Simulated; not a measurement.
# Ge4F8, r2SCAN: a self-consistent calculation at fixed positions

Program: an electronic-structure code (development build), plane waves with its own PAW datasets. The cell is strained, with displaced atoms. It was generated, and needn't be a real material.

## Input

Lengths are in Å, energies in eV and positions fractional. Keys for the starting density, mixing and convergence are left out.

```yaml
crystal:
  lattice:
    - [4.880513, -0.048494, 0.039236]
    - [-0.053424, 5.262324, 0.025438]
    - [0.069657, 0.040993, 8.419412]
  atoms:
    - { symbol: Ge, position: [0.227703, 0.011952, 0.132905] }
    - { symbol: Ge, position: [0.269994, 0.989517, 0.626817] }
    - { symbol: Ge, position: [0.730606, 0.488834, 0.86257] }
    - { symbol: Ge, position: [0.771187, 0.508747, 0.372926] }
    - { symbol: F, position: [0.983289, 0.087073, 0.983109] }
    - { symbol: F, position: [0.529714, 0.921105, 0.476473] }
    - { symbol: F, position: [0.471856, 0.414927, 0.021764] }
    - { symbol: F, position: [0.019173, 0.584316, 0.517159] }
    - { symbol: F, position: [0.066522, 0.249909, 0.280213] }
    - { symbol: F, position: [0.439907, 0.752446, 0.776456] }
    - { symbol: F, position: [0.566322, 0.256222, 0.72016] }
    - { symbol: F, position: [0.937264, 0.744631, 0.224739] }
kpoints:
  mp_grid: { grid: [4, 4, 2], shift: [0.0, 0.0, 0.0] }
magnetization:
  spin_polarized: false
scf:
  occupations: { method: fermi_dirac }
  lower_state_search: "off"
hamiltonian:
  pseudopotentials: { kind: paw }
  xc: r2scan
basis:
  ecutwfc: 500
```

## Result

- Free energy: -23692.3722 eV per cell, -1974.3644 eV per atom (its zero depends on the PAW datasets)
- Energy extrapolated to zero smearing: -23692.3722 eV per cell
- Valence electrons: 112
- k-points at the start of the run: 20
- Spin: not polarised

Electrons near each atom are the smooth valence density's integral over a sphere (radii in Å: Ge 1.40, F 0.96). The spheres may overlap, only waves up to 11 Å⁻¹ are summed, and the values aren't ionic charges.

| Atom | Electrons |
|---|---|
| Ge 1 | 13.08 |
| Ge 2 | 12.93 |
| Ge 3 | 12.97 |
| Ge 4 | 13.19 |
| F 5 | 6.75 |
| F 6 | 6.74 |
| F 7 | 6.72 |
| F 8 | 6.76 |
| F 9 | 6.74 |
| F 10 | 6.73 |
| F 11 | 6.75 |
| F 12 | 6.75 |

Long-wave Fourier components of the smooth valence density, as its integral over the cell times exp(-iG·r), in electrons:

| h k l | d, Å | Re | Im |
|---|---|---|---|
| 0 0 1 | 8.418 | -1.29 | -0.29 |
| 0 1 0 | 5.261 | -0.33 | -0.61 |
| 1 0 0 | 4.879 | 0.34 | 0.07 |
| 0 1 1 | 4.482 | 0.04 | -10.9 |
| 0 1 -1 | 4.442 | 0.30 | -9.29 |
| 1 0 1 | 4.252 | -1.03 | -24.4 |
| 0 0 2 | 4.209 | -2.61 | 0.16 |
| 1 0 -1 | 4.192 | 1.11 | 22.2 |
| 1 -1 0 | 3.614 | 0.23 | -38.3 |
| 1 1 0 | 3.542 | -0.56 | -37.9 |
| 1 -1 1 | 3.328 | 23.0 | -9.59 |
| 1 -1 -1 | 3.315 | 22.6 | 11.5 |
| 0 1 2 | 3.303 | 0.60 | -35.1 |
| 1 1 1 | 3.287 | 22.9 | 11.4 |

This state isn't known to be the ground state.
